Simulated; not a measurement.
# Cs2U2Ag2S6, r2SCAN: a self-consistent calculation at fixed positions

Program: an electronic-structure code (development build), plane waves with its own PAW datasets. The cell matches entry 4305436 of the Crystallography Open Database, at 1.049 times its volume per atom.

## Input

Lengths are in Å, energies in eV and positions fractional. Keys for the starting density, mixing and convergence are left out.

```yaml
crystal:
  lattice:
    - [2.08228691, 7.70682929, 0.0]
    - [2.08228691, -7.70682929, 0.0]
    - [0.0, 0.0, -10.67513735]
  atoms:
    - { symbol: Cs, position: [0.74083, 0.25917, 0.75] }
    - { symbol: Cs, position: [0.25917, 0.74083, 0.25] }
    - { symbol: U, position: [0.0, 0.0, 0.0] }
    - { symbol: U, position: [0.0, 0.0, 0.5] }
    - { symbol: Ag, position: [0.45546, 0.54454, 0.75] }
    - { symbol: Ag, position: [0.54454, 0.45546, 0.25] }
    - { symbol: S, position: [0.05573, 0.94427, 0.75] }
    - { symbol: S, position: [0.94427, 0.05573, 0.25] }
    - { symbol: S, position: [0.38196, 0.61804, 0.96189] }
    - { symbol: S, position: [0.61804, 0.38196, 0.46189] }
    - { symbol: S, position: [0.61804, 0.38196, 0.03811] }
    - { symbol: S, position: [0.38196, 0.61804, 0.53811] }
kpoints:
  mp_grid: { grid: [5, 5, 2], shift: [0.0, 0.0, 0.0] }
magnetization:
  spin_polarized: false
scf:
  occupations: { method: cold, width: 0.0551 }
hamiltonian:
  pseudopotentials: { kind: paw }
  xc: r2scan
basis:
  ecutwfc: 500
```

## Result

- Free energy: -60227.6964 eV per cell, -5018.9747 eV per atom (its zero depends on the PAW datasets)
- Energy extrapolated to zero smearing: -60227.6982 eV per cell
- Valence electrons: 120
- k-points at the start of the run: 18
- Spin: not polarised

Electrons near each atom are the smooth valence density's integral over a sphere (radii in Å: Cs 1.40, U 1.40, Ag 1.40, S 1.32). The spheres may overlap, only waves up to 11 Å⁻¹ are summed, and the values aren't ionic charges.

| Atom | Electrons |
|---|---|
| Cs 1 | 6.69 |
| Cs 2 | 6.69 |
| U 3 | 10.78 |
| U 4 | 10.78 |
| Ag 5 | 18.12 |
| Ag 6 | 18.12 |
| S 7 | 5.39 |
| S 8 | 5.39 |
| S 9 | 5.36 |
| S 10 | 5.36 |
| S 11 | 5.36 |
| S 12 | 5.36 |

Long-wave Fourier components of the smooth valence density, as the integral over the cell of the density times exp(-iG·r), in electrons:

| h k l | d, Å | Re | Im |
|---|---|---|---|
| 1 -1 0 | 7.707 | 49.1 | 0.00 |
| 1 -1 1 | 6.249 | -14.9 | 0.00 |
| 1 -1 -1 | 6.249 | 14.9 | 0.00 |
| 0 0 2 | 5.338 | -17.7 | 0.00 |
| 1 -1 2 | 4.388 | -3.92 | 0.00 |
| 1 -1 -2 | 4.388 | -3.92 | 0.00 |
| 0 1 0 | 4.020 | -17.7 | 0.00 |
| 1 0 0 | 4.020 | -17.7 | 0.00 |
| 2 -2 0 | 3.853 | 23.2 | 0.00 |
| 0 1 1 | 3.762 | -4.16 | 0.00 |
| 0 1 -1 | 3.762 | 4.16 | 0.00 |
| 1 0 1 | 3.762 | 4.16 | 0.00 |
| 1 0 -1 | 3.762 | -4.16 | 0.00 |
| 2 -2 1 | 3.624 | -21.1 | 0.00 |

This state isn't known to be the ground state.
